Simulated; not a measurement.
# F6ReRb2, PBE: a self-consistent calculation at fixed positions

Program: an electronic-structure code (development build), plane waves with its own PAW datasets. The cell is a crystal's, with a point defect. It was generated, and needn't be a real material.

## Input

Lengths are in Å, energies in eV and positions fractional. Keys for the starting density, mixing and convergence are left out.

```yaml
crystal:
  lattice:
    - [3.081985, 5.340705, 0.02788]
    - [-2.990273, 5.287755, -0.032999]
    - [0.047928, -0.002327, 4.869634]
  atoms:
    - { symbol: F, position: [0.995827, 0.009101, 0.008752] }
    - { symbol: F, position: [0.307891, 0.842113, 0.247828] }
    - { symbol: F, position: [0.836353, 0.322626, 0.214417] }
    - { symbol: F, position: [0.83978, 0.849512, 0.234403] }
    - { symbol: F, position: [0.158103, 0.165997, 0.802334] }
    - { symbol: F, position: [0.167761, 0.670943, 0.780767] }
    - { symbol: Re, position: [0.677291, 0.164965, 0.748859] }
    - { symbol: Rb, position: [0.333929, 0.32874, 0.306043] }
    - { symbol: Rb, position: [0.675604, 0.655639, 0.686378] }
kpoints:
  mp_grid: { grid: [4, 4, 4], shift: [0.5, 0.0, 0.5] }
magnetization:
  spin_polarized: false
scf:
  occupations: { method: fermi_dirac }
  lower_state_search: "off"
hamiltonian:
  pseudopotentials: { kind: paw }
  xc: pbe
basis:
  ecutwfc: 420
```

## Result

- Free energy: -22238.8080 eV per cell, -2470.9787 eV per atom (its zero depends on the PAW datasets)
- Energy extrapolated to zero smearing: -22238.5662 eV per cell
- Valence electrons: 75
- k-points at the start of the run: 32
- Spin: not polarised

Electrons near each atom are the smooth valence density's integral over a sphere (radii in Å: F 0.96, Re 1.40, Rb 1.40). The spheres may overlap, only waves up to 11 Å⁻¹ are summed, and the values aren't ionic charges.

| Atom | Electrons |
|---|---|
| F 1 | 6.46 |
| F 2 | 6.54 |
| F 3 | 6.55 |
| F 4 | 6.54 |
| F 5 | 6.53 |
| F 6 | 6.53 |
| Re 7 | 12.91 |
| Rb 8 | 7.47 |
| Rb 9 | 7.48 |

Long-wave Fourier components of the smooth valence density, as its integral over the cell times exp(-iG·r), in electrons:

| h k l | d, Å | Re | Im |
|---|---|---|---|
| 1 1 0 | 5.314 | 11.6 | 4.42 |
| 1 0 0 | 5.311 | 6.14 | 4.70 |
| 0 1 0 | 5.232 | 10.2 | -5.64 |
| 0 0 1 | 4.869 | 6.94 | 4.18 |
| 1 0 1 | 3.619 | 7.42 | -3.46 |
| 0 1 -1 | 3.596 | 3.33 | -1.68 |
| 1 1 -1 | 3.592 | 11.7 | -2.51 |
| 1 1 1 | 3.588 | 3.79 | -0.18 |
| 1 0 -1 | 3.559 | 12.5 | 1.06 |
| 0 1 1 | 3.533 | 12.1 | -1.69 |
| 2 1 0 | 3.083 | 0.34 | -0.21 |
| 1 2 0 | 3.037 | 5.53 | 0.71 |
| 1 -1 0 | 3.035 | -0.02 | 0.21 |
| 2 2 0 | 2.657 | -13.9 | 1.76 |

This state isn't known to be the ground state.
